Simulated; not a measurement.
# Pb4Hg2O10, a composed functional: a self-consistent calculation at fixed positions

Program: an electronic-structure code (development build), plane waves with its own PAW datasets. The cell is a known structure type with other elements put in, at an estimated volume. It was generated, and needn't be a real material.

## Input

Lengths are in Å, energies in eV and positions fractional. Keys for the starting density, mixing and convergence are left out.

```yaml
crystal:
  lattice:
    - [0.0, 5.691797, 0.0]
    - [3.626895, -2.845899, 5.426223]
    - [3.878863, 2.845899, -5.426223]
  atoms:
    - { symbol: Pb, position: [0.34399, 0.68034, 0.00216] }
    - { symbol: Pb, position: [0.66581, 0.81966, 0.49784] }
    - { symbol: Pb, position: [0.65601, 0.31966, 0.99784] }
    - { symbol: Pb, position: [0.33419, 0.18034, 0.50216] }
    - { symbol: Hg, position: [0.0, 0.0, 0.0] }
    - { symbol: Hg, position: [0.0, 0.5, 0.5] }
    - { symbol: O, position: [0.239, 0.0143, 0.1309] }
    - { symbol: O, position: [0.3556, 0.4857, 0.3691] }
    - { symbol: O, position: [0.761, 0.9857, 0.8691] }
    - { symbol: O, position: [0.6444, 0.5143, 0.6309] }
    - { symbol: O, position: [0.7227, 0.8026, 0.128] }
    - { symbol: O, position: [0.0481, 0.6974, 0.372] }
    - { symbol: O, position: [0.2773, 0.1974, 0.872] }
    - { symbol: O, position: [0.9519, 0.3026, 0.628] }
    - { symbol: O, position: [0.1256, 0.75, 0.75] }
    - { symbol: O, position: [0.8744, 0.25, 0.25] }
kpoints:
  mp_grid: { grid: [4, 3, 3], shift: [0.5, 0.0, 0.5] }
magnetization:
  spin_polarized: false
scf:
  occupations: { method: fermi_dirac }
  lower_state_search: "off"
hamiltonian:
  pseudopotentials: { kind: paw }
  xc: { exchange: r2scan, correlation: pbe }
basis:
  ecutwfc: 500
```

## Result

- Free energy: -80992.8385 eV per cell, -5062.0524 eV per atom (its zero depends on the PAW datasets)
- Energy extrapolated to zero smearing: -80992.7478 eV per cell
- Valence electrons: 156
- k-points at the start of the run: 18
- Spin: not polarised

Electrons near each atom are the smooth valence density's integral over a sphere (radii in Å: Pb 1.40, Hg 1.40, O 0.95). The spheres may overlap, only waves up to 11 Å⁻¹ are summed, and the values aren't ionic charges.

| Atom | Electrons |
|---|---|
| Pb 1 | 11.79 |
| Pb 2 | 11.79 |
| Pb 3 | 11.79 |
| Pb 4 | 11.79 |
| Hg 5 | 19.87 |
| Hg 6 | 19.87 |
| O 7 | 5.71 |
| O 8 | 5.71 |
| O 9 | 5.71 |
| O 10 | 5.71 |
| O 11 | 5.69 |
| O 12 | 5.69 |
| O 13 | 5.69 |
| O 14 | 5.69 |
| O 15 | 5.65 |
| O 16 | 5.65 |

Long-wave Fourier components of the smooth valence density, as its integral over the cell times exp(-iG·r), in electrons:

| h k l | d, Å | Re | Im |
|---|---|---|---|
| 0 1 -1 | 5.426 | 31.6 | 0.00 |
| 1 0 0 | 5.041 | 20.3 | 0.00 |
| 1 -1 1 | 5.041 | 20.3 | 0.00 |
| 1 -1 0 | 4.535 | 5.52 | 0.00 |
| 1 0 1 | 4.535 | -5.52 | 0.00 |
| 0 1 1 | 3.752 | 33.9 | 0.00 |
| 1 0 -1 | 3.504 | -2.81 | 0.00 |
| 1 -1 2 | 3.504 | 2.81 | 0.00 |
| 1 -2 1 | 3.456 | -1.92 | 0.00 |
| 1 1 0 | 3.456 | 1.92 | 0.00 |
| 0 0 2 | 3.120 | 44.9 | 0.00 |
| 0 2 0 | 3.053 | 0.05 | 0.00 |
| 1 -2 2 | 3.053 | 45.0 | 0.00 |
| 1 1 -1 | 3.053 | 45.0 | 0.00 |

This state isn't known to be the ground state.
